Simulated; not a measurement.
# RbBH4As, PBE: a self-consistent calculation at fixed positions

Program: an electronic-structure code (development build), plane waves with its own PAW datasets. The cell is a crystal's, with a point defect. It was generated, and needn't be a real material.

## Input

Lengths are in Å, energies in eV and positions fractional. Keys for the starting density, mixing and convergence are left out.

```yaml
crystal:
  lattice:
    - [2.897801, 2.743871, -0.011669]
    - [2.883044, -2.728443, -0.071605]
    - [0.060654, -0.045642, -4.33489]
  atoms:
    - { symbol: Rb, position: [0.006671, 0.999463, 0.000699] }
    - { symbol: B, position: [0.49827, 0.499034, 0.497261] }
    - { symbol: H, position: [0.50494, 0.254487, 0.676582] }
    - { symbol: H, position: [0.496112, 0.742064, 0.680964] }
    - { symbol: H, position: [0.259179, 0.503169, 0.326967] }
    - { symbol: H, position: [0.741946, 0.503869, 0.32801] }
    - { symbol: As, position: [0.489488, 0.037741, 0.54479] }
kpoints:
  mp_grid: { grid: [5, 5, 4], shift: [0.5, 0.0, 0.5] }
magnetization:
  spin_polarized: false
scf:
  occupations: { method: fermi_dirac }
  lower_state_search: "off"
hamiltonian:
  pseudopotentials: { kind: paw }
  xc: pbe
basis:
  ecutwfc: 420
```

## Result

- Free energy: -8330.3878 eV per cell, -1190.0554 eV per atom (its zero depends on the PAW datasets)
- Energy extrapolated to zero smearing: -8330.3683 eV per cell
- Valence electrons: 31
- k-points at the start of the run: 50
- Spin: not polarised

Electrons near each atom are the smooth valence density's integral over a sphere (radii in Å: Rb 1.40, B 1.15, H 0.66, As 1.40). The spheres may overlap, only waves up to 11 Å⁻¹ are summed, and the values aren't ionic charges.

| Atom | Electrons |
|---|---|
| Rb 1 | 7.66 |
| B 2 | 4.00 |
| H 3 | 1.54 |
| H 4 | 1.01 |
| H 5 | 0.80 |
| H 6 | 0.79 |
| As 7 | 15.77 |

Long-wave Fourier components of the smooth valence density, as its integral over the cell times exp(-iG·r), in electrons:

| h k l | d, Å | Re | Im |
|---|---|---|---|
| 0 0 1 | 4.333 | -9.48 | 3.22 |
| 1 0 0 | 3.985 | -9.77 | -1.03 |
| 0 1 0 | 3.962 | 13.6 | -2.71 |
| 0 1 1 | 2.976 | -2.53 | 6.29 |
| 1 0 1 | 2.939 | 15.7 | -3.37 |
| 1 0 -1 | 2.927 | 15.3 | 4.32 |
| 1 1 0 | 2.889 | -4.23 | 1.56 |
| 0 1 -1 | 2.874 | -4.01 | -1.60 |
| 1 -1 0 | 2.736 | -4.04 | -3.04 |
| 1 1 1 | 2.436 | 9.70 | -4.01 |
| 1 1 -1 | 2.373 | 10.2 | 0.83 |
| 1 -1 -1 | 2.336 | 8.73 | 4.63 |
| 1 -1 1 | 2.291 | 9.93 | 0.05 |
| 0 0 2 | 2.166 | 8.31 | -4.06 |

This state isn't known to be the ground state.
